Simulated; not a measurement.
# Ba2Fe2Br6, PBE: a self-consistent calculation at fixed positions

Program: an electronic-structure code (development build), plane waves with its own PAW datasets. The cell is a known structure type with other elements put in, at an estimated volume. It was generated, and needn't be a real material.

## Input

Lengths are in Å, energies in eV and positions fractional. Keys for the starting density, mixing and convergence are left out.

```yaml
crystal:
  lattice:
    - [7.01895, 0.0, 0.0]
    - [-3.509475, 6.078594, 0.0]
    - [0.0, 0.0, 5.525653]
  atoms:
    - { symbol: Ba, position: [0.33333, 0.66667, 0.24064] }
    - { symbol: Ba, position: [0.66667, 0.33333, 0.74064] }
    - { symbol: Fe, position: [0.0, 0.0, 0.99046] }
    - { symbol: Fe, position: [0.0, 0.0, 0.49046] }
    - { symbol: Br, position: [0.16846, 0.33692, 0.73768] }
    - { symbol: Br, position: [0.66308, 0.83154, 0.74047] }
    - { symbol: Br, position: [0.16846, 0.83154, 0.74047] }
    - { symbol: Br, position: [0.83154, 0.66308, 0.24047] }
    - { symbol: Br, position: [0.33692, 0.16846, 0.24047] }
    - { symbol: Br, position: [0.83154, 0.16846, 0.24047] }
kpoints:
  mp_grid: { grid: [3, 3, 3], shift: [0.0, 0.0, 0.5] }
magnetization:
  spin_polarized: false
scf:
  occupations: { method: fermi_dirac, width: 0.0105 }
  lower_state_search: "off"
hamiltonian:
  pseudopotentials: { kind: paw }
  xc: pbe
basis:
  ecutwfc: 420
```

## Result

- Free energy: -37567.5402 eV per cell, -3756.7540 eV per atom (its zero depends on the PAW datasets)
- Energy extrapolated to zero smearing: -37567.5343 eV per cell
- Valence electrons: 94
- k-points at the start of the run: 10
- Spin: not polarised

Electrons near each atom are the smooth valence density's integral over a sphere (radii in Å: Ba 1.40, Fe 1.40, Br 1.40). The spheres may overlap, only waves up to 11 Å⁻¹ are summed, and the values aren't ionic charges.

| Atom | Electrons |
|---|---|
| Ba 1 | 7.33 |
| Ba 2 | 7.33 |
| Fe 3 | 15.86 |
| Fe 4 | 15.87 |
| Br 5 | 6.22 |
| Br 6 | 6.22 |
| Br 7 | 6.22 |
| Br 8 | 6.22 |
| Br 9 | 6.22 |
| Br 10 | 6.22 |

Long-wave Fourier components of the smooth valence density, as its integral over the cell times exp(-iG·r), in electrons:

| h k l | d, Å | Re | Im |
|---|---|---|---|
| 0 1 0 | 6.079 | 27.1 | 0.00 |
| 1 0 0 | 6.079 | 27.1 | 0.00 |
| 1 -1 0 | 6.079 | 27.1 | 0.00 |
| 0 0 1 | 5.526 | -0.09 | -0.01 |
| 0 1 1 | 4.089 | 1.37 | 0.14 |
| 0 1 -1 | 4.089 | -1.29 | 0.13 |
| 1 0 1 | 4.089 | -1.37 | -0.01 |
| 1 0 -1 | 4.089 | 1.30 | 0.00 |
| 1 -1 1 | 4.089 | 1.30 | 0.00 |
| 1 -1 -1 | 4.089 | -1.37 | 0.01 |
| 1 1 0 | 3.510 | 26.2 | 0.00 |
| 1 -2 0 | 3.510 | 26.2 | 0.00 |
| 2 -1 0 | 3.510 | 26.2 | 0.00 |
| 0 2 0 | 3.039 | 10.9 | 0.00 |

This state isn't known to be the ground state.
